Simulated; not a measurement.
# Fe2O4, PBE +U with spin-orbit coupling: a self-consistent calculation at fixed positions

Program: an electronic-structure code (development build), plane waves with its own PAW datasets. The cell is a known structure type with other elements put in, at an estimated volume. It was generated, and needn't be a real material.

## Input

Lengths are in Å, energies in eV and positions fractional. Keys for the starting density, mixing and convergence are left out.

```yaml
crystal:
  lattice:
    - [4.53075043, 0.0, 0.0]
    - [0.0, 4.53075043, 0.0]
    - [0.0, 0.0, 2.97829639]
  atoms:
    - { symbol: Fe, position: [0.0, 0.0, 0.0] }
    - { symbol: Fe, position: [0.5, 0.5, 0.5] }
    - { symbol: O, position: [0.304, 0.304, 0.0] }
    - { symbol: O, position: [0.696, 0.696, 0.0] }
    - { symbol: O, position: [0.804, 0.196, 0.5] }
    - { symbol: O, position: [0.196, 0.804, 0.5] }
kpoints:
  mp_grid: { grid: [4, 4, 6], shift: [0.5, 0.5, 0.0] }
magnetization:
  noncollinear: true
  spin_orbit: true
scf:
  occupations: { method: fermi_dirac, width: 0.0402 }
hamiltonian:
  pseudopotentials: { kind: paw_fr }
  xc: pbe
  hubbard:
    projectors: all-electron-ortho-atomic
    sites: [{ species: Fe, l: d, u: 4.82, j: 0.47 }]
basis:
  ecutwfc: 420
```

## Result

- Free energy: -11219.9090 eV per cell, -1869.9848 eV per atom (its zero depends on the PAW datasets)
- Energy extrapolated to zero smearing: -11219.9085 eV per cell
- Valence electrons: 56
- k-points at the start of the run: 12
- Spin: spinor wavefunctions, with every site's spin moment under 0.01 μB

Electrons near each atom are the smooth valence density's integral over a sphere (radii in Å: Fe 1.40, O 0.95). The spheres may overlap, only waves up to 11 Å⁻¹ are summed, and the values aren't ionic charges.

| Atom | Electrons |
|---|---|
| Fe 1 | 16.44 |
| Fe 2 | 16.44 |
| O 3 | 5.59 |
| O 4 | 5.59 |
| O 5 | 5.59 |
| O 6 | 5.59 |

Eigenvalues of the Hubbard occupation matrices (spin and orbital together):

- Fe 1 3d: 0.34 0.34 0.40 0.40 0.41 0.41 0.97 0.97 0.99 0.99
- Fe 2 3d: 0.34 0.34 0.40 0.40 0.41 0.41 0.97 0.97 0.99 0.99

Long-wave Fourier components of the smooth valence density, as its integral over the cell times exp(-iG·r), in electrons:

| h k l | d, Å | Re | Im |
|---|---|---|---|
| 1 1 0 | 3.204 | 25.2 | 0.00 |
| 1 -1 0 | 3.204 | 25.2 | 0.00 |
| 0 1 1 | 2.489 | 14.9 | 0.00 |
| 0 1 -1 | 2.489 | 14.9 | 0.00 |
| 1 0 1 | 2.489 | 14.9 | 0.00 |
| 1 0 -1 | 2.489 | 14.9 | 0.00 |
| 0 2 0 | 2.265 | 7.90 | 0.00 |
| 2 0 0 | 2.265 | 7.90 | 0.00 |
| 1 1 1 | 2.181 | -11.7 | 0.00 |
| 1 1 -1 | 2.181 | -11.7 | 0.00 |
| 1 -1 1 | 2.181 | 11.7 | 0.00 |
| 1 -1 -1 | 2.181 | 11.7 | 0.00 |
| 1 2 0 | 2.026 | 7.24 | 0.00 |
| 1 -2 0 | 2.026 | -7.24 | 0.00 |

A later search on this cell and these settings reached a state 455 meV per atom lower, so the state above isn't the ground state.
